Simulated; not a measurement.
# INa2O4H8, r2SCAN: a self-consistent calculation at fixed positions

Program: an electronic-structure code (development build), plane waves with its own PAW datasets. The cell is a crystal's, with a point defect. It was generated, and needn't be a real material.

## Input

Lengths are in Å, energies in eV and positions fractional. Keys for the starting density, mixing and convergence are left out.

```yaml
crystal:
  lattice:
    - [6.067568, -0.069854, 0.047113]
    - [-3.09615, 6.604491, 0.161155]
    - [-0.971419, -2.956103, 6.295737]
  atoms:
    - { symbol: I, position: [0.845994, 0.121555, 0.763778] }
    - { symbol: Na, position: [0.815604, 0.634076, 0.475091] }
    - { symbol: Na, position: [0.161428, 0.348146, 0.50657] }
    - { symbol: O, position: [0.396435, 0.528188, 0.291195] }
    - { symbol: O, position: [0.620181, 0.501461, 0.717383] }
    - { symbol: O, position: [0.219484, 0.709691, 0.713026] }
    - { symbol: O, position: [0.796351, 0.284487, 0.288311] }
    - { symbol: H, position: [0.38305, 0.847237, 0.737461] }
    - { symbol: H, position: [0.629207, 0.158335, 0.278643] }
    - { symbol: H, position: [0.195624, 0.737202, 0.852151] }
    - { symbol: H, position: [0.782469, 0.26049, 0.152821] }
    - { symbol: H, position: [0.282588, 0.373922, 0.144695] }
    - { symbol: H, position: [0.714218, 0.607356, 0.84144] }
    - { symbol: H, position: [0.335251, 0.622427, 0.274205] }
    - { symbol: H, position: [0.627067, 0.356882, 0.709003] }
kpoints:
  mp_grid: { grid: [4, 3, 3], shift: [0.0, 0.5, 0.5] }
magnetization:
  spin_polarized: false
scf:
  occupations: { method: fermi_dirac }
  lower_state_search: "off"
hamiltonian:
  pseudopotentials: { kind: paw }
  xc: r2scan
basis:
  ecutwfc: 500
```

## Result

- Free energy: -12910.4715 eV per cell, -860.6981 eV per atom (its zero depends on the PAW datasets)
- Energy extrapolated to zero smearing: -12910.4340 eV per cell
- Valence electrons: 67
- k-points at the start of the run: 19
- Spin: not polarised

Electrons near each atom are the smooth valence density's integral over a sphere (radii in Å: I 1.40, Na 1.40, O 0.95, H 0.66). The spheres may overlap, only waves up to 11 Å⁻¹ are summed, and the values aren't ionic charges.

| Atom | Electrons |
|---|---|
| I 1 | 15.12 |
| Na 2 | 8.26 |
| Na 3 | 8.28 |
| O 4 | 5.92 |
| O 5 | 6.03 |
| O 6 | 5.97 |
| O 7 | 6.05 |
| H 8 | 0.96 |
| H 9 | 0.95 |
| H 10 | 1.02 |
| H 11 | 1.25 |
| H 12 | 0.73 |
| H 13 | 1.32 |
| H 14 | 1.12 |
| H 15 | 0.84 |

Long-wave Fourier components of the smooth valence density, as its integral over the cell times exp(-iG·r), in electrons:

| h k l | d, Å | Re | Im |
|---|---|---|---|
| 0 0 1 | 6.384 | -18.9 | 14.1 |
| 0 1 0 | 6.022 | -14.7 | -9.89 |
| 0 1 -1 | 5.653 | 14.1 | -11.1 |
| 1 -1 0 | 5.546 | -1.19 | 15.3 |
| 1 0 0 | 5.213 | 7.62 | 12.4 |
| 1 0 -1 | 4.807 | 1.75 | -6.68 |
| 1 -1 1 | 4.292 | -10.2 | -1.49 |
| 1 -1 -1 | 4.089 | -0.48 | 2.44 |
| 0 1 1 | 3.703 | 10.9 | 8.45 |
| 1 0 1 | 3.549 | -9.67 | 6.28 |
| 1 1 -1 | 3.494 | 10.7 | -9.12 |
| 1 -2 0 | 3.463 | -27.5 | 6.36 |
| 0 1 -2 | 3.449 | -6.93 | 6.18 |
| 1 -2 1 | 3.443 | -12.5 | -7.88 |

This state isn't known to be the ground state.
